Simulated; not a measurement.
# Y6Ga6Mg6, PBE: a self-consistent calculation at fixed positions

Program: an electronic-structure code (development build), plane waves with its own PAW datasets. The cell is disordered. It was generated, and needn't be a real material.

## Input

Lengths are in Å, energies in eV and positions fractional. Keys for the starting density, mixing and convergence are left out.

```yaml
crystal:
  lattice:
    - [7.636851, 0.522024, 0.274899]
    - [-0.464103, 7.44232, 1.646568]
    - [0.16472, 0.389915, 7.571573]
  atoms:
    - { symbol: "Y", position: [0.287246, 0.089184, 0.511618] }
    - { symbol: "Y", position: [0.620859, 0.573945, 0.643707] }
    - { symbol: "Y", position: [0.286144, 0.812803, 0.934009] }
    - { symbol: "Y", position: [0.925824, 0.379465, 0.927674] }
    - { symbol: "Y", position: [0.533703, 0.869933, 0.259261] }
    - { symbol: "Y", position: [0.598795, 0.354681, 0.247732] }
    - { symbol: Ga, position: [0.399909, 0.279064, 0.844883] }
    - { symbol: Ga, position: [0.657684, 0.699218, 0.97095] }
    - { symbol: Ga, position: [0.967859, 0.976727, 0.376449] }
    - { symbol: Ga, position: [0.899533, 0.98444, 0.055313] }
    - { symbol: Ga, position: [0.628725, 0.039618, 0.881358] }
    - { symbol: Ga, position: [0.224333, 0.572253, 0.700977] }
    - { symbol: Mg, position: [0.930365, 0.373556, 0.518971] }
    - { symbol: Mg, position: [0.677309, 0.020013, 0.550692] }
    - { symbol: Mg, position: [0.198978, 0.114936, 0.11963] }
    - { symbol: Mg, position: [0.918676, 0.631389, 0.189467] }
    - { symbol: Mg, position: [0.938212, 0.776072, 0.713209] }
    - { symbol: Mg, position: [0.244541, 0.578208, 0.328504] }
kpoints:
  mp_grid: { grid: [3, 3, 3], shift: [0.0, 0.0, 0.5] }
magnetization:
  spin_polarized: false
scf:
  occupations: { method: fermi_dirac }
  lower_state_search: "off"
hamiltonian:
  pseudopotentials: { kind: paw }
  xc: pbe
basis:
  ecutwfc: 420
```

## Result

- Free energy: -57331.7700 eV per cell, -3185.0983 eV per atom (its zero depends on the PAW datasets)
- Energy extrapolated to zero smearing: -57331.5297 eV per cell
- Valence electrons: 204
- k-points at the start of the run: 14
- Spin: not polarised

Electrons near each atom are the smooth valence density's integral over a sphere (radii in Å: Y 1.40, Ga 1.40, Mg 1.40). The spheres may overlap, only waves up to 11 Å⁻¹ are summed, and the values aren't ionic charges.

| Atom | Electrons |
|---|---|
| Y 1 | 8.89 |
| Y 2 | 8.94 |
| Y 3 | 8.93 |
| Y 4 | 8.95 |
| Y 5 | 8.98 |
| Y 6 | 8.85 |
| Ga 7 | 12.03 |
| Ga 8 | 12.25 |
| Ga 9 | 12.10 |
| Ga 10 | 12.19 |
| Ga 11 | 12.20 |
| Ga 12 | 12.04 |
| Mg 13 | 8.93 |
| Mg 14 | 9.19 |
| Mg 15 | 9.20 |
| Mg 16 | 9.13 |
| Mg 17 | 9.11 |
| Mg 18 | 8.98 |

Long-wave Fourier components of the smooth valence density, as its integral over the cell times exp(-iG·r), in electrons:

| h k l | d, Å | Re | Im |
|---|---|---|---|
| 1 0 0 | 7.645 | 3.14 | 11.5 |
| 0 1 0 | 7.365 | 12.6 | 12.2 |
| 0 0 1 | 7.301 | 13.8 | 6.45 |
| 0 1 1 | 6.043 | 8.09 | -7.28 |
| 1 0 1 | 5.445 | -5.53 | -4.31 |
| 1 -1 0 | 5.311 | 7.46 | 3.92 |
| 1 1 0 | 5.297 | -8.67 | 15.9 |
| 1 0 -1 | 5.130 | -8.91 | 20.3 |
| 1 1 1 | 4.853 | -22.5 | -15.7 |
| 1 -1 -1 | 4.636 | 11.9 | 5.37 |
| 0 1 -1 | 4.612 | 6.68 | 17.2 |
| 1 -1 1 | 4.020 | 5.97 | -12.5 |
| 1 1 -1 | 3.883 | 6.95 | 4.87 |
| 2 0 0 | 3.823 | -2.04 | 3.02 |

This state isn't known to be the ground state.
